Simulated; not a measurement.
# Ge4Th4O16, r2SCAN: a self-consistent calculation at fixed positions

Program: an electronic-structure code (development build), plane waves with its own PAW datasets. The cell is disordered. It was generated, and needn't be a real material.

## Input

Lengths are in Å, energies in eV and positions fractional. Keys for the starting density, mixing and convergence are left out.

```yaml
crystal:
  lattice:
    - [8.065164, -0.803853, 1.02263]
    - [1.862315, 7.099977, 0.544715]
    - [-0.448753, -0.564108, 6.310532]
  atoms:
    - { symbol: Ge, position: [0.128832, 0.238365, 0.491153] }
    - { symbol: Ge, position: [0.808454, 0.838682, 0.74035] }
    - { symbol: Ge, position: [0.070957, 0.53316, 0.272298] }
    - { symbol: Ge, position: [0.369827, 0.965862, 0.764092] }
    - { symbol: Th, position: [0.899396, 0.329513, 0.917632] }
    - { symbol: Th, position: [0.504852, 0.535055, 0.693703] }
    - { symbol: Th, position: [0.358578, 0.787434, 0.214412] }
    - { symbol: Th, position: [0.899199, 0.954803, 0.287435] }
    - { symbol: O, position: [0.22076, 0.374898, 0.77871] }
    - { symbol: O, position: [0.302419, 0.422708, 0.047398] }
    - { symbol: O, position: [0.099248, 0.977741, 0.865208] }
    - { symbol: O, position: [0.776948, 0.69858, 0.032611] }
    - { symbol: O, position: [0.660366, 0.109549, 0.613053] }
    - { symbol: O, position: [0.982284, 0.58295, 0.626271] }
    - { symbol: O, position: [0.152551, 0.940994, 0.572886] }
    - { symbol: O, position: [0.819105, 0.504691, 0.473578] }
    - { symbol: O, position: [0.418321, 0.306372, 0.270606] }
    - { symbol: O, position: [0.40165, 0.173671, 0.017909] }
    - { symbol: O, position: [0.68566, 0.630054, 0.28287] }
    - { symbol: O, position: [0.188542, 0.638897, 0.550181] }
    - { symbol: O, position: [0.59556, 0.853304, 0.503554] }
    - { symbol: O, position: [0.159414, 0.664931, 0.906494] }
    - { symbol: O, position: [0.600674, 0.04531, 0.88862] }
    - { symbol: O, position: [0.619144, 0.398235, 0.280335] }
kpoints:
  mp_grid: { grid: [3, 3, 3], shift: [0.0, 0.0, 0.0] }
magnetization:
  spin_polarized: false
scf:
  occupations: { method: tetrahedron }
  lower_state_search: "off"
hamiltonian:
  pseudopotentials: { kind: paw }
  xc: r2scan
basis:
  ecutwfc: 500
```

## Result

- Free energy: -79244.7026 eV per cell, -3301.8626 eV per atom (its zero depends on the PAW datasets)
- Valence electrons: 200
- k-points at the start of the run: 14
- Spin: not polarised

Electrons near each atom are the smooth valence density's integral over a sphere (radii in Å: Ge 1.40, Th 1.40, O 0.95). The spheres may overlap, only waves up to 11 Å⁻¹ are summed, and the values aren't ionic charges.

| Atom | Electrons |
|---|---|
| Ge 1 | 12.67 |
| Ge 2 | 12.64 |
| Ge 3 | 12.75 |
| Ge 4 | 12.65 |
| Th 5 | 8.31 |
| Th 6 | 8.27 |
| Th 7 | 8.32 |
| Th 8 | 8.33 |
| O 9 | 5.42 |
| O 10 | 5.37 |
| O 11 | 5.44 |
| O 12 | 5.49 |
| O 13 | 5.40 |
| O 14 | 5.45 |
| O 15 | 5.48 |
| O 16 | 5.40 |
| O 17 | 5.30 |
| O 18 | 5.35 |
| O 19 | 5.39 |
| O 20 | 5.44 |
| O 21 | 5.47 |
| O 22 | 5.35 |
| O 23 | 5.43 |
| O 24 | 5.35 |

Long-wave Fourier components of the smooth valence density, as its integral over the cell times exp(-iG·r), in electrons:

| h k l | d, Å | Re | Im |
|---|---|---|---|
| 1 0 0 | 8.039 | 9.42 | -11.5 |
| 0 1 0 | 7.254 | -6.35 | 12.6 |
| 0 0 1 | 6.333 | -12.1 | 15.1 |
| 1 1 0 | 5.896 | -26.7 | 7.09 |
| 1 0 1 | 5.152 | -8.02 | -4.75 |
| 1 -1 0 | 4.989 | 0.46 | -0.92 |
| 0 1 -1 | 4.871 | 8.13 | -29.3 |
| 1 0 -1 | 4.816 | -12.8 | -0.49 |
| 0 1 1 | 4.677 | -2.16 | 24.8 |
| 1 1 1 | 4.354 | 3.20 | 3.90 |
| 1 1 -1 | 4.279 | 0.99 | 17.0 |
| 1 -1 1 | 4.062 | -4.73 | -9.60 |
| 2 0 0 | 4.020 | -9.50 | -8.35 |
| 2 1 0 | 3.794 | -8.26 | -1.31 |

This state isn't known to be the ground state.
